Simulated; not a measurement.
# NV, a composed functional: a self-consistent calculation at fixed positions

Program: an electronic-structure code (development build), plane waves with its own PAW datasets. The cell is a known structure type with other elements put in, at an estimated volume. It was generated, and needn't be a real material.

## Input

Lengths are in Å, energies in eV and positions fractional. Keys for the starting density, mixing and convergence are left out.

```yaml
crystal:
  lattice:
    - [0.0, 2.178719, 2.178719]
    - [2.178719, 0.0, 2.178719]
    - [2.178719, 2.178719, 0.0]
  atoms:
    - { symbol: "N", position: [0.0, 0.0, 0.0], spin: 0.0 }
    - { symbol: V, position: [0.5, 0.5, 0.5], spin: 2.0 }
kpoints:
  mp_grid: { grid: [7, 7, 7], shift: [0, 0, 0] }
magnetization:
  spin_polarized: true
scf:
  occupations: { method: fermi_dirac }
hamiltonian:
  pseudopotentials: { kind: paw }
  xc: { exchange: pbe, correlation: pbe, exx: { coeff: 0.438 } }
basis:
  ecutwfc: 420
```

## Result

- Free energy: -3297.5265 eV per cell, -1648.7633 eV per atom (its zero depends on the PAW datasets)
- Energy extrapolated to zero smearing: -3297.5265 eV per cell
- Valence electrons: 18
- k-points at the start of the run: 20
- Spin: collinear
- Total spin moment of the cell: about 2.0 μB

Electrons near each atom are the smooth valence density's integral over a sphere (radii in Å: N 1.02, V 1.40). The spheres may overlap, only waves up to 11 Å⁻¹ are summed, and the values aren't ionic charges. The spin moments are the program's own, from other spheres that don't overlap.

| Atom | Electrons | Spin moment, μB |
|---|---|---|
| N 1 | 5.00 | 0.04 |
| V 2 | 12.27 | 1.65 |

Long-wave Fourier components of the smooth valence density, as its integral over the cell times exp(-iG·r), in electrons:

| h k l | d, Å | Re | Im |
|---|---|---|---|
| 0 0 1 | 2.516 | -4.21 | 0.00 |
| 0 1 0 | 2.516 | -4.21 | 0.00 |
| 1 0 0 | 2.516 | -4.28 | 0.00 |
| 1 1 1 | 2.516 | -4.21 | 0.00 |
| 0 1 1 | 2.179 | 8.66 | 0.00 |
| 1 0 1 | 2.179 | 8.66 | 0.00 |
| 1 1 0 | 2.179 | 8.66 | 0.00 |
| 0 1 -1 | 1.541 | 4.90 | 0.00 |
| 1 0 -1 | 1.541 | 5.12 | 0.00 |
| 1 1 2 | 1.541 | 4.90 | 0.00 |
| 1 2 1 | 1.541 | 4.90 | 0.00 |
| 1 -1 0 | 1.541 | 5.12 | 0.00 |
| 2 1 1 | 1.541 | 5.12 | 0.00 |
| 0 1 2 | 1.314 | -2.28 | 0.00 |

This state isn't known to be the ground state.
